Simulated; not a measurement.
# KClO3, r2SCAN: a self-consistent calculation at fixed positions

Program: an electronic-structure code (development build), plane waves with its own PAW datasets. The cell is a crystal's, with a point defect. It was generated, and needn't be a real material.

## Input

Lengths are in Å, energies in eV and positions fractional. Keys for the starting density, mixing and convergence are left out.

```yaml
crystal:
  lattice:
    - [3.054836, 1.789226, 2.801944]
    - [-3.024812, 1.764079, 2.784816]
    - [-0.006766, -3.479216, 2.746125]
  atoms:
    - { symbol: K, position: [0.063927, 0.029125, 0.981254] }
    - { symbol: Cl, position: [0.484187, 0.478809, 0.452734] }
    - { symbol: O, position: [0.516368, 0.097234, 0.570502] }
    - { symbol: O, position: [0.58696, 0.523839, 0.105902] }
    - { symbol: O, position: [0.17612, 0.534925, 0.53944] }
kpoints:
  mp_grid: { grid: [4, 4, 4], shift: [0.5, 0.0, 0.0] }
magnetization:
  spin_polarized: false
scf:
  occupations: { method: fermi_dirac }
  lower_state_search: "off"
hamiltonian:
  pseudopotentials: { kind: paw }
  xc: r2scan
basis:
  ecutwfc: 500
```

## Result

- Free energy: -4326.7410 eV per cell, -865.3482 eV per atom (its zero depends on the PAW datasets)
- Energy extrapolated to zero smearing: -4326.7410 eV per cell
- Valence electrons: 34
- k-points at the start of the run: 32
- Spin: not polarised

Electrons near each atom are the smooth valence density's integral over a sphere (radii in Å: K 1.40, Cl 1.28, O 0.95). The spheres may overlap, only waves up to 11 Å⁻¹ are summed, and the values aren't ionic charges.

| Atom | Electrons |
|---|---|
| K 1 | 7.80 |
| Cl 2 | 8.23 |
| O 3 | 5.58 |
| O 4 | 5.73 |
| O 5 | 5.99 |

Long-wave Fourier components of the smooth valence density, as the integral over the cell of the density times exp(-iG·r), in electrons:

| h k l | d, Å | Re | Im |
|---|---|---|---|
| 1 0 0 | 4.489 | -6.13 | -4.38 |
| 0 1 0 | 4.446 | -4.10 | -2.93 |
| 0 0 1 | 4.410 | -3.72 | -0.21 |
| 1 1 0 | 3.293 | 6.84 | 2.37 |
| 1 0 1 | 3.255 | 9.78 | 6.18 |
| 0 1 1 | 3.249 | 7.23 | 6.36 |
| 1 0 -1 | 3.046 | 4.34 | 1.19 |
| 1 -1 0 | 3.040 | 5.51 | -1.70 |
| 0 1 -1 | 3.025 | 4.04 | -3.37 |
| 1 1 1 | 2.777 | 4.32 | -15.5 |
| 1 1 -1 | 2.519 | 10.4 | -7.13 |
| 1 -1 -1 | 2.507 | 10.8 | 1.18 |
| 1 -1 1 | 2.498 | 9.24 | -7.54 |
| 2 0 0 | 2.244 | 7.04 | -8.90 |

This state isn't known to be the ground state.
